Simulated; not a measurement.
# Tm2Ga6, PBE +U: a self-consistent calculation at fixed positions

Program: an electronic-structure code (development build), plane waves with its own PAW datasets. The cell matches entry 1522288 of the Crystallography Open Database, at 1.016 times its volume per atom.

## Input

Lengths are in Å, energies in eV and positions fractional. Keys for the starting density, mixing and convergence are left out.

```yaml
crystal:
  lattice:
    - [4.21003311, 4.21003311, 0.0]
    - [4.21003311, -4.21003311, 0.0]
    - [0.0, 0.0, 4.21003311]
  atoms:
    - { symbol: Tm, position: [0.0, 0.0, 0.0], spin: 2.0 }
    - { symbol: Tm, position: [0.5, 0.5, 0.0], spin: 2.0 }
    - { symbol: Ga, position: [0.25, 0.75, 0.5] }
    - { symbol: Ga, position: [0.75, 0.25, 0.5] }
    - { symbol: Ga, position: [0.25, 0.25, 0.5] }
    - { symbol: Ga, position: [0.75, 0.75, 0.5] }
    - { symbol: Ga, position: [0.0, 0.5, 0.0] }
    - { symbol: Ga, position: [0.5, 0.0, 0.0] }
kpoints:
  mp_grid: { grid: [3, 3, 4], shift: [0.0, 0.0, 0.5] }
magnetization:
  spin_polarized: true
scf:
  occupations: { method: cold, width: 0.0123 }
hamiltonian:
  pseudopotentials: { kind: paw }
  xc: pbe
  hubbard:
    projectors: all-electron-ortho-atomic
    sites: [{ species: Tm, l: f, u_eff: 4.87 }]
basis:
  ecutwfc: 420
```

## Result

- Free energy: -48523.0909 eV per cell, -6065.3864 eV per atom (its zero depends on the PAW datasets)
- Energy extrapolated to zero smearing: -48523.0909 eV per cell
- Valence electrons: 124
- k-points at the start of the run: 18 (the crystal's symmetry wasn't imposed)
- Spin: collinear
- Total spin moment of the cell: about 2.3 μB

Electrons near each atom are the smooth valence density's integral over a sphere (radii in Å: Tm 1.40, Ga 1.40). The spheres may overlap, only waves up to 11 Å⁻¹ are summed, and the values aren't ionic charges. The spin moments are the program's own, from other spheres that don't overlap.

| Atom | Electrons | Spin moment, μB |
|---|---|---|
| Tm 1 | 21.06 | 1.11 |
| Tm 2 | 21.06 | 1.11 |
| Ga 3 | 11.94 | 0.00 |
| Ga 4 | 11.94 | 0.00 |
| Ga 5 | 11.94 | 0.00 |
| Ga 6 | 11.94 | 0.00 |
| Ga 7 | 11.93 | 0.02 |
| Ga 8 | 11.93 | 0.02 |

Long-wave Fourier components of the smooth valence density, as its integral over the cell times exp(-iG·r), in electrons:

| h k l | d, Å | Re | Im |
|---|---|---|---|
| 0 0 1 | 4.210 | 16.0 | 0.00 |
| 1 1 0 | 4.210 | 16.1 | 0.00 |
| 1 -1 0 | 4.210 | 16.1 | 0.00 |
| 0 2 0 | 2.977 | 13.4 | 0.00 |
| 1 1 1 | 2.977 | 13.4 | 0.00 |
| 1 1 -1 | 2.977 | 13.4 | 0.00 |
| 1 -1 1 | 2.977 | 13.4 | 0.00 |
| 1 -1 -1 | 2.977 | 13.4 | 0.00 |
| 2 0 0 | 2.977 | 13.4 | 0.00 |
| 0 2 1 | 2.431 | 75.3 | 0.00 |
| 0 2 -1 | 2.431 | 75.2 | 0.00 |
| 2 0 1 | 2.431 | 75.2 | 0.00 |
| 2 0 -1 | 2.431 | 75.2 | 0.00 |
| 0 0 2 | 2.105 | 67.6 | 0.00 |

This state isn't known to be the ground state. An open f shell has many self-consistent states, and a run often ends in a higher one.
